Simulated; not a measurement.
# Zn4Ag2Au2, r2SCAN: a self-consistent calculation at fixed positions

Program: an electronic-structure code (development build), plane waves with its own PAW datasets. The cell is strained, with displaced atoms. It was generated, and needn't be a real material.

## Input

Lengths are in Å, energies in eV and positions fractional. Keys for the starting density, mixing and convergence are left out.

```yaml
crystal:
  lattice:
    - [-3.2131, 6.459085, 3.218759]
    - [3.207809, -0.009576, 3.23262]
    - [3.193033, 3.216909, 0.005199]
  atoms:
    - { symbol: Zn, position: [0.130696, 0.375464, 0.240163] }
    - { symbol: Zn, position: [0.615328, 0.895995, 0.255708] }
    - { symbol: Zn, position: [0.359938, 0.087223, 0.819852] }
    - { symbol: Zn, position: [0.880803, 0.666882, 0.747907] }
    - { symbol: Ag, position: [0.01745, 0.997209, 0.015638] }
    - { symbol: Ag, position: [0.489664, 0.541459, 0.978243] }
    - { symbol: Au, position: [0.239103, 0.739792, 0.523288] }
    - { symbol: Au, position: [0.769753, 0.230469, 0.509858] }
kpoints:
  mp_grid: { grid: [3, 5, 5], shift: [0.0, 0.0, 0.0] }
magnetization:
  spin_polarized: false
scf:
  occupations: { method: fermi_dirac }
  lower_state_search: "off"
hamiltonian:
  pseudopotentials: { kind: paw }
  xc: r2scan
basis:
  ecutwfc: 500
```

## Result

- Free energy: -54838.1916 eV per cell, -6854.7740 eV per atom (its zero depends on the PAW datasets)
- Energy extrapolated to zero smearing: -54838.1539 eV per cell
- Valence electrons: 124
- k-points at the start of the run: 38
- Spin: not polarised

Electrons near each atom are the smooth valence density's integral over a sphere (radii in Å: Zn 1.40, Ag 1.40, Au 1.40). The spheres may overlap, only waves up to 11 Å⁻¹ are summed, and the values aren't ionic charges.

| Atom | Electrons |
|---|---|
| Zn 1 | 11.26 |
| Zn 2 | 11.10 |
| Zn 3 | 11.25 |
| Zn 4 | 11.23 |
| Ag 5 | 18.14 |
| Ag 6 | 18.11 |
| Au 7 | 17.93 |
| Au 8 | 17.88 |

Long-wave Fourier components of the smooth valence density, as the integral over the cell of the density times exp(-iG·r), in electrons:

| h k l | d, Å | Re | Im |
|---|---|---|---|
| 1 0 0 | 7.434 | 3.60 | -4.94 |
| 0 1 0 | 3.895 | 5.52 | 6.51 |
| 1 0 1 | 3.881 | -4.05 | -7.54 |
| 0 1 1 | 3.865 | -3.81 | -0.39 |
| 1 -1 0 | 3.728 | 0.12 | 6.27 |
| 2 0 0 | 3.717 | 0.75 | 0.14 |
| 1 1 1 | 3.713 | -1.82 | -2.14 |
| 0 0 1 | 3.705 | 5.37 | 2.54 |
| 1 1 0 | 3.227 | 16.9 | -1.49 |
| 2 0 1 | 3.226 | 15.0 | -2.55 |
| 1 -1 -1 | 3.202 | 16.6 | -3.90 |
| 2 -1 0 | 2.959 | -1.09 | -7.18 |
| 2 1 1 | 2.958 | -5.67 | -4.91 |
| 1 0 -1 | 2.942 | -4.48 | -4.77 |

This state isn't known to be the ground state.
